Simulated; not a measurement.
# Ni5La2B4, r2SCAN: a self-consistent calculation at fixed positions

Program: an electronic-structure code (development build), plane waves with its own PAW datasets. The cell is disordered. It was generated, and needn't be a real material.

## Input

Lengths are in Å, energies in eV and positions fractional. Keys for the starting density, mixing and convergence are left out.

```yaml
crystal:
  lattice:
    - [5.996889, -0.68596, -0.334623]
    - [0.389118, 4.64398, -0.006827]
    - [0.008525, 0.136137, 5.388376]
  atoms:
    - { symbol: Ni, position: [0.307236, 0.066404, 0.173837] }
    - { symbol: Ni, position: [0.9439, 0.370229, 0.416407] }
    - { symbol: Ni, position: [0.2255, 0.383887, 0.81288] }
    - { symbol: Ni, position: [0.938883, 0.942878, 0.220609] }
    - { symbol: La, position: [0.897159, 0.834508, 0.720446] }
    - { symbol: La, position: [0.574204, 0.567174, 0.142224] }
    - { symbol: B, position: [0.161116, 0.668562, 0.085675] }
    - { symbol: B, position: [0.603831, 0.072913, 0.963544] }
    - { symbol: B, position: [0.290741, 0.792226, 0.572611] }
    - { symbol: B, position: [0.280015, 0.431515, 0.440705] }
    - { symbol: Ni, position: [0.532897, 0.185333, 0.596038] }
kpoints:
  mp_grid: { grid: [3, 4, 4], shift: [0.5, 0.0, 0.0] }
magnetization:
  spin_polarized: false
scf:
  occupations: { method: fermi_dirac }
  lower_state_search: "off"
hamiltonian:
  pseudopotentials: { kind: paw }
  xc: r2scan
basis:
  ecutwfc: 500
```

## Result

- Free energy: -42377.5177 eV per cell, -3852.5016 eV per atom (its zero depends on the PAW datasets)
- Energy extrapolated to zero smearing: -42377.4056 eV per cell
- Valence electrons: 124
- k-points at the start of the run: 26
- Spin: not polarised

Electrons near each atom are the smooth valence density's integral over a sphere (radii in Å: Ni 1.38, La 1.40, B 1.15). The spheres may overlap, only waves up to 11 Å⁻¹ are summed, and the values aren't ionic charges.

| Atom | Electrons |
|---|---|
| Ni 1 | 17.98 |
| Ni 2 | 17.82 |
| Ni 3 | 17.95 |
| Ni 4 | 17.95 |
| La 5 | 8.48 |
| La 6 | 8.54 |
| B 7 | 2.75 |
| B 8 | 2.72 |
| B 9 | 2.54 |
| B 10 | 2.97 |
| Ni 11 | 17.86 |

Long-wave Fourier components of the smooth valence density, as its integral over the cell times exp(-iG·r), in electrons:

| h k l | d, Å | Re | Im |
|---|---|---|---|
| 1 0 0 | 6.033 | 8.93 | -13.3 |
| 0 0 1 | 5.380 | -7.28 | -13.4 |
| 0 1 0 | 4.657 | 9.62 | -26.7 |
| 1 0 -1 | 4.132 | -8.65 | 0.22 |
| 1 0 1 | 3.908 | 2.22 | -28.9 |
| 1 -1 0 | 3.739 | 8.20 | -8.13 |
| 1 1 0 | 3.636 | -15.6 | 15.0 |
| 0 1 1 | 3.560 | 15.2 | -4.16 |
| 0 1 -1 | 3.483 | -1.48 | 34.3 |
| 1 -1 -1 | 3.149 | 34.5 | 7.31 |
| 1 1 -1 | 3.036 | 28.1 | 11.6 |
| 2 0 0 | 3.017 | 10.4 | 17.1 |
| 1 -1 1 | 2.998 | 11.3 | -4.22 |
| 1 1 1 | 2.990 | -25.5 | -12.8 |

This state isn't known to be the ground state.
